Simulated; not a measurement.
# Ba2H2I2Ti2Ge2Dy2, r2SCAN: a self-consistent calculation at fixed positions

Program: an electronic-structure code (development build), plane waves with its own PAW datasets. The cell is a stack of two films. It was generated, and needn't be a real material.

## Input

Lengths are in Å, energies in eV and positions fractional. Keys for the starting density, mixing and convergence are left out.

```yaml
crystal:
  lattice:
    - [5.351864, 0.002724, -0.014437]
    - [-0.004002, -7.863206, -0.012727]
    - [-0.021516, 0.012912, 7.953901]
  atoms:
    - { symbol: Ba, position: [0.735928, 0.802546, 0.143101] }
    - { symbol: Ba, position: [0.230096, 0.430812, 0.422555] }
    - { symbol: H, position: [0.735428, 0.614992, 0.433241] }
    - { symbol: H, position: [0.241692, 0.620518, 0.143192] }
    - { symbol: I, position: [0.745252, 0.302437, 0.146716] }
    - { symbol: I, position: [0.248358, 0.937999, 0.432156] }
    - { symbol: Ti, position: [0.286272, 0.293905, 0.887081] }
    - { symbol: Ti, position: [0.787098, 0.30351, 0.877354] }
    - { symbol: Ge, position: [0.524279, 0.56288, 0.683943] }
    - { symbol: Ge, position: [0.035824, 0.04924, 0.684914] }
    - { symbol: Dy, position: [0.537873, 0.959007, 0.692331] }
    - { symbol: Dy, position: [0.042417, 0.651884, 0.689171] }
kpoints:
  mp_grid: { grid: [4, 3, 3], shift: [0.0, 0.0, 0.5] }
magnetization:
  spin_polarized: false
scf:
  occupations: { method: fermi_dirac }
  lower_state_search: standard
hamiltonian:
  pseudopotentials: { kind: paw }
  xc: r2scan
basis:
  ecutwfc: 500
```

## Result

- Free energy: -61857.2835 eV per cell, -5154.7736 eV per atom (its zero depends on the PAW datasets)
- Energy extrapolated to zero smearing: -61856.8929 eV per cell
- Valence electrons: 148
- k-points at the start of the run: 19
- Spin: not polarised

Electrons near each atom are the smooth valence density's integral over a sphere (radii in Å: Ba 1.40, H 0.66, I 1.40, Ti 1.40, Ge 1.40, Dy 1.40). The spheres may overlap, only waves up to 11 Å⁻¹ are summed, and the values aren't ionic charges.

| Atom | Electrons |
|---|---|
| Ba 1 | 7.31 |
| Ba 2 | 7.45 |
| H 3 | 0.59 |
| H 4 | 0.59 |
| I 5 | 15.42 |
| I 6 | 15.36 |
| Ti 7 | 10.66 |
| Ti 8 | 11.32 |
| Ge 9 | 13.12 |
| Ge 10 | 13.22 |
| Dy 11 | 18.07 |
| Dy 12 | 18.00 |

Long-wave Fourier components of the smooth valence density, as its integral over the cell times exp(-iG·r), in electrons:

| h k l | d, Å | Re | Im |
|---|---|---|---|
| 0 0 1 | 7.954 | -14.9 | 43.2 |
| 0 1 0 | 7.863 | 3.86 | -3.43 |
| 0 1 -1 | 5.601 | -5.74 | -30.9 |
| 0 1 1 | 5.583 | -23.0 | -25.3 |
| 1 0 0 | 5.352 | -0.31 | -1.39 |
| 1 0 -1 | 4.451 | -8.50 | 27.2 |
| 1 0 1 | 4.429 | 5.82 | 27.2 |
| 1 -1 0 | 4.426 | -13.3 | -8.00 |
| 1 1 0 | 4.422 | 7.83 | -7.83 |
| 0 0 2 | 3.977 | -29.0 | -22.7 |
| 0 2 0 | 3.932 | 9.34 | 10.1 |
| 1 1 -1 | 3.875 | 8.00 | 12.8 |
| 1 -1 -1 | 3.872 | 3.04 | 0.94 |
| 1 -1 1 | 3.864 | -6.83 | 8.82 |

This state isn't known to be the ground state.
